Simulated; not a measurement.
# Pt2Ba2, r2SCAN: a self-consistent calculation at fixed positions

Program: an electronic-structure code (development build), plane waves with its own PAW datasets. The cell matches entry 4113101 of the Crystallography Open Database, at 0.997 times its volume per atom.

## Input

Lengths are in Å, energies in eV and positions fractional. Keys for the starting density, mixing and convergence are left out.

```yaml
crystal:
  lattice:
    - [5.05240174, 0.0, 0.0]
    - [-2.52620087, 4.37550779, 0.0]
    - [0.0, 0.0, 5.41507167]
  atoms:
    - { symbol: Pt, position: [0.0, 0.0, 0.0] }
    - { symbol: Pt, position: [0.0, 0.0, 0.5] }
    - { symbol: Ba, position: [0.3333, 0.6667, 0.25] }
    - { symbol: Ba, position: [0.6666, 0.3333, 0.75] }
kpoints:
  mp_grid: { grid: [4, 4, 4], shift: [0.0, 0.0, 0.5] }
magnetization:
  spin_polarized: false
scf:
  occupations: { method: fermi_dirac }
  lower_state_search: "off"
hamiltonian:
  pseudopotentials: { kind: paw }
  xc: r2scan
basis:
  ecutwfc: 500
```

## Result

- Free energy: -37006.0880 eV per cell, -9251.5220 eV per atom (its zero depends on the PAW datasets)
- Energy extrapolated to zero smearing: -37006.0584 eV per cell
- Valence electrons: 56
- k-points at the start of the run: 14
- Spin: not polarised

Electrons near each atom are the smooth valence density's integral over a sphere (radii in Å: Pt 1.40, Ba 1.40). The spheres may overlap, only waves up to 11 Å⁻¹ are summed, and the values aren't ionic charges.

| Atom | Electrons |
|---|---|
| Pt 1 | 17.05 |
| Pt 2 | 17.05 |
| Ba 3 | 7.42 |
| Ba 4 | 7.42 |

Long-wave Fourier components of the smooth valence density, as its integral over the cell times exp(-iG·r), in electrons:

| h k l | d, Å | Re | Im |
|---|---|---|---|
| 1 0 0 | 4.375 | 22.7 | 0.00 |
| 1 -1 0 | 4.375 | 22.7 | 0.00 |
| 0 1 0 | 4.375 | 22.7 | 0.00 |
| 1 0 1 | 3.403 | -7.31 | 0.00 |
| 1 0 -1 | 3.403 | 7.31 | 0.00 |
| 1 -1 1 | 3.403 | 7.31 | 0.00 |
| 1 -1 -1 | 3.403 | -7.31 | 0.00 |
| 0 1 1 | 3.403 | 7.31 | 0.00 |
| 0 1 -1 | 3.403 | -7.31 | 0.00 |
| 0 0 2 | 2.708 | 14.0 | 0.00 |
| 2 -1 0 | 2.526 | 22.6 | 0.00 |
| 1 1 0 | 2.526 | 22.6 | 0.00 |
| 1 -2 0 | 2.526 | 22.6 | 0.00 |
| 1 0 2 | 2.302 | 17.8 | 0.00 |

This state isn't known to be the ground state.
